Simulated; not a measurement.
# Pt2H8K4, a composed functional: a self-consistent calculation at fixed positions

Program: an electronic-structure code (development build), plane waves with its own PAW datasets. The cell is strained, with displaced atoms. It was generated, and needn't be a real material.

## Input

Lengths are in Å, energies in eV and positions fractional. Keys for the starting density, mixing and convergence are left out.

```yaml
crystal:
  lattice:
    - [5.765531, 0.060819, 0.024736]
    - [0.060819, 5.490794, 0.007467]
    - [0.035828, 0.010815, 8.192203]
  atoms:
    - { symbol: Pt, position: [0.047545, 0.001719, 0.005915] }
    - { symbol: Pt, position: [0.525013, 0.533226, 0.506229] }
    - { symbol: H, position: [0.198366, 0.184106, 0.980127] }
    - { symbol: H, position: [0.278013, 0.731698, 0.494647] }
    - { symbol: H, position: [0.792599, 0.798286, 0.000908] }
    - { symbol: H, position: [0.705454, 0.290605, 0.489774] }
    - { symbol: H, position: [0.019682, 0.969969, 0.221209] }
    - { symbol: H, position: [0.513395, 0.488505, 0.697535] }
    - { symbol: H, position: [0.479343, 0.510905, 0.33407] }
    - { symbol: H, position: [0.973921, 0.981347, 0.823935] }
    - { symbol: K, position: [0.998485, 0.536551, 0.25491] }
    - { symbol: K, position: [0.005119, 0.503894, 0.750574] }
    - { symbol: K, position: [0.462014, 0.98794, 0.244238] }
    - { symbol: K, position: [0.500144, 0.014617, 0.740396] }
kpoints:
  mp_grid: { grid: [3, 4, 3], shift: [0.5, 0.0, 0.0] }
magnetization:
  spin_polarized: false
scf:
  occupations: { method: fermi_dirac }
  lower_state_search: "off"
hamiltonian:
  pseudopotentials: { kind: paw }
  xc: { exchange: { rpbe: 0.24, slater: 0.76 }, correlation: pbe }
basis:
  ecutwfc: 420
```

## Result

- Free energy: -30582.1405 eV per cell, -2184.4386 eV per atom (its zero depends on the PAW datasets)
- Energy extrapolated to zero smearing: -30582.1405 eV per cell
- Valence electrons: 80
- k-points at the start of the run: 19
- Spin: not polarised

Electrons near each atom are the smooth valence density's integral over a sphere (radii in Å: Pt 1.40, H 0.66, K 1.40). The spheres may overlap, only waves up to 11 Å⁻¹ are summed, and the values aren't ionic charges.

| Atom | Electrons |
|---|---|
| Pt 1 | 17.51 |
| Pt 2 | 17.48 |
| H 3 | 0.97 |
| H 4 | 0.61 |
| H 5 | 0.59 |
| H 6 | 0.65 |
| H 7 | 0.63 |
| H 8 | 0.72 |
| H 9 | 0.84 |
| H 10 | 0.72 |
| K 11 | 7.84 |
| K 12 | 7.82 |
| K 13 | 7.86 |
| K 14 | 7.84 |

Long-wave Fourier components of the smooth valence density, as its integral over the cell times exp(-iG·r), in electrons:

| h k l | d, Å | Re | Im |
|---|---|---|---|
| 0 0 1 | 8.192 | -0.60 | 0.03 |
| 1 0 0 | 5.764 | -0.22 | -4.08 |
| 0 1 0 | 5.490 | 0.77 | 5.14 |
| 1 0 1 | 4.734 | 28.8 | -7.97 |
| 1 0 -1 | 4.695 | 32.3 | -5.09 |
| 0 1 1 | 4.566 | 33.3 | -4.46 |
| 0 1 -1 | 4.555 | 28.1 | -1.62 |
| 0 0 2 | 4.096 | 2.80 | -1.89 |
| 1 1 0 | 4.019 | 4.56 | -8.59 |
| 1 -1 0 | 3.933 | 5.03 | -6.54 |
| 1 1 1 | 3.619 | -3.90 | -0.02 |
| 1 1 -1 | 3.597 | -1.12 | 0.99 |
| 1 -1 1 | 3.551 | 0.66 | -4.09 |
| 1 -1 -1 | 3.540 | 4.65 | -4.07 |

This state isn't known to be the ground state.
